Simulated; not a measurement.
# HSe2I, a composed functional: a self-consistent calculation at fixed positions

Program: an electronic-structure code (development build), plane waves with its own PAW datasets. The cell is disordered. It was generated, and needn't be a real material.

## Input

Lengths are in Å, energies in eV and positions fractional. Keys for the starting density, mixing and convergence are left out.

```yaml
crystal:
  lattice:
    - [4.970907, 1.20172, -0.669657]
    - [0.428688, 4.514926, 0.399065]
    - [-0.080284, -0.861301, 4.964112]
  atoms:
    - { symbol: H, position: [0.713225, 0.162269, 0.86781] }
    - { symbol: Se, position: [0.652659, 0.357938, 0.41776] }
    - { symbol: Se, position: [0.250535, 0.077391, 0.76175] }
    - { symbol: I, position: [0.016824, 0.698177, 0.156396] }
kpoints:
  mp_grid: { grid: [4, 4, 4], shift: [0.5, 0.5, 0.5] }
magnetization:
  spin_polarized: false
scf:
  occupations: { method: fermi_dirac }
  lower_state_search: "off"
hamiltonian:
  pseudopotentials: { kind: paw }
  xc: { exchange: r2scan, correlation: pbesol }
basis:
  ecutwfc: 500
```

## Result

- Free energy: -18517.1568 eV per cell, -4629.2892 eV per atom (its zero depends on the PAW datasets)
- Energy extrapolated to zero smearing: -18517.0943 eV per cell
- Valence electrons: 50
- k-points at the start of the run: 32
- Spin: not polarised

Electrons near each atom are the smooth valence density's integral over a sphere (radii in Å: H 0.66, Se 1.40, I 1.40). The spheres may overlap, only waves up to 11 Å⁻¹ are summed, and the values aren't ionic charges.

| Atom | Electrons |
|---|---|
| H 1 | 0.42 |
| Se 2 | 14.53 |
| Se 3 | 14.54 |
| I 4 | 14.84 |

Long-wave Fourier components of the smooth valence density, as its integral over the cell times exp(-iG·r), in electrons:

| h k l | d, Å | Re | Im |
|---|---|---|---|
| 0 0 1 | 4.952 | -2.73 | -3.86 |
| 1 0 0 | 4.835 | 5.41 | -3.11 |
| 0 1 0 | 4.326 | -0.36 | -4.62 |
| 1 1 0 | 3.851 | 4.32 | 0.47 |
| 1 0 -1 | 3.787 | -3.07 | -3.37 |
| 0 1 -1 | 3.307 | -4.57 | -4.00 |
| 1 1 -1 | 3.304 | -29.5 | 14.8 |
| 0 1 1 | 3.211 | 14.8 | 28.8 |
| 1 0 1 | 3.204 | 25.7 | -14.8 |
| 1 1 1 | 2.830 | 5.98 | -2.61 |
| 1 -1 0 | 2.829 | -2.55 | -27.6 |
| 1 -1 -1 | 2.542 | 3.04 | -5.32 |
| 0 0 2 | 2.476 | -7.72 | 2.20 |
| 2 1 0 | 2.447 | -14.4 | 20.7 |

This state isn't known to be the ground state.
